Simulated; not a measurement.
# Sr2Cu2O4, r2SCAN +U: a self-consistent calculation at fixed positions

Program: an electronic-structure code (development build), plane waves with its own PAW datasets. The cell matches entry 2002258 of the Crystallography Open Database, at 0.981 times its volume per atom.

## Input

Lengths are in Å, energies in eV and positions fractional. Keys for the starting density, mixing and convergence are left out.

```yaml
crystal:
  lattice:
    - [1.77102754, 8.11046161, 0.0]
    - [1.77102754, -8.11046161, 0.0]
    - [0.0, 0.0, -3.89576381]
  atoms:
    - { symbol: Sr, position: [0.3314, 0.6686, 0.75] }
    - { symbol: Sr, position: [0.6686, 0.3314, 0.25] }
    - { symbol: Cu, position: [0.061, 0.939, 0.75], spin: 1.0 }
    - { symbol: Cu, position: [0.939, 0.061, 0.25], spin: 1.0 }
    - { symbol: O, position: [0.945, 0.055, 0.75] }
    - { symbol: O, position: [0.055, 0.945, 0.25] }
    - { symbol: O, position: [0.178, 0.822, 0.75] }
    - { symbol: O, position: [0.822, 0.178, 0.25] }
kpoints:
  mp_grid: { grid: [5, 5, 5], shift: [0.5, 0.5, 0.0] }
magnetization:
  spin_polarized: true
scf:
  occupations: { method: fermi_dirac }
hamiltonian:
  pseudopotentials: { kind: paw }
  xc: r2scan
  hubbard:
    projectors: all-electron-ortho-atomic
    sites: [{ species: Cu, l: d, u_eff: 5.75 }]
basis:
  ecutwfc: 500
```

## Result

- Free energy: -22649.8416 eV per cell, -2831.2302 eV per atom (its zero depends on the PAW datasets)
- Energy extrapolated to zero smearing: -22649.8397 eV per cell
- Valence electrons: 82
- k-points at the start of the run: 27
- Spin: collinear
- Total spin moment of the cell: about 2.0 μB

Electrons near each atom are the smooth valence density's integral over a sphere (radii in Å: Sr 1.40, Cu 1.40, O 0.95). The spheres may overlap, only waves up to 11 Å⁻¹ are summed, and the values aren't ionic charges. The spin moments are the program's own, from other spheres that don't overlap.

| Atom | Electrons | Spin moment, μB |
|---|---|---|
| Sr 1 | 8.13 | 0.00 |
| Sr 2 | 8.13 | 0.00 |
| Cu 3 | 19.26 | 0.69 |
| Cu 4 | 19.26 | 0.69 |
| O 5 | 5.75 | 0.21 |
| O 6 | 5.75 | 0.21 |
| O 7 | 5.70 | 0.07 |
| O 8 | 5.70 | 0.07 |

Long-wave Fourier components of the smooth valence density, as its integral over the cell times exp(-iG·r), in electrons:

| h k l | d, Å | Re | Im |
|---|---|---|---|
| 1 -1 0 | 8.111 | 18.8 | 0.00 |
| 2 -2 0 | 4.055 | -5.06 | 0.00 |
| 1 -1 1 | 3.512 | 13.4 | 0.00 |
| 1 -1 -1 | 3.512 | -13.4 | 0.00 |
| 0 1 0 | 3.461 | 36.6 | 0.00 |
| 1 0 0 | 3.461 | 36.6 | 0.00 |
| 1 -2 0 | 2.963 | 16.6 | 0.00 |
| 2 -1 0 | 2.963 | 16.6 | 0.00 |
| 2 -2 1 | 2.809 | 18.5 | 0.00 |
| 2 -2 -1 | 2.809 | -18.5 | 0.00 |
| 3 -3 0 | 2.704 | -6.42 | 0.00 |
| 0 1 1 | 2.587 | -21.4 | 0.00 |
| 0 1 -1 | 2.587 | 21.4 | 0.00 |
| 1 0 1 | 2.587 | 21.4 | 0.00 |

This state isn't known to be the ground state.
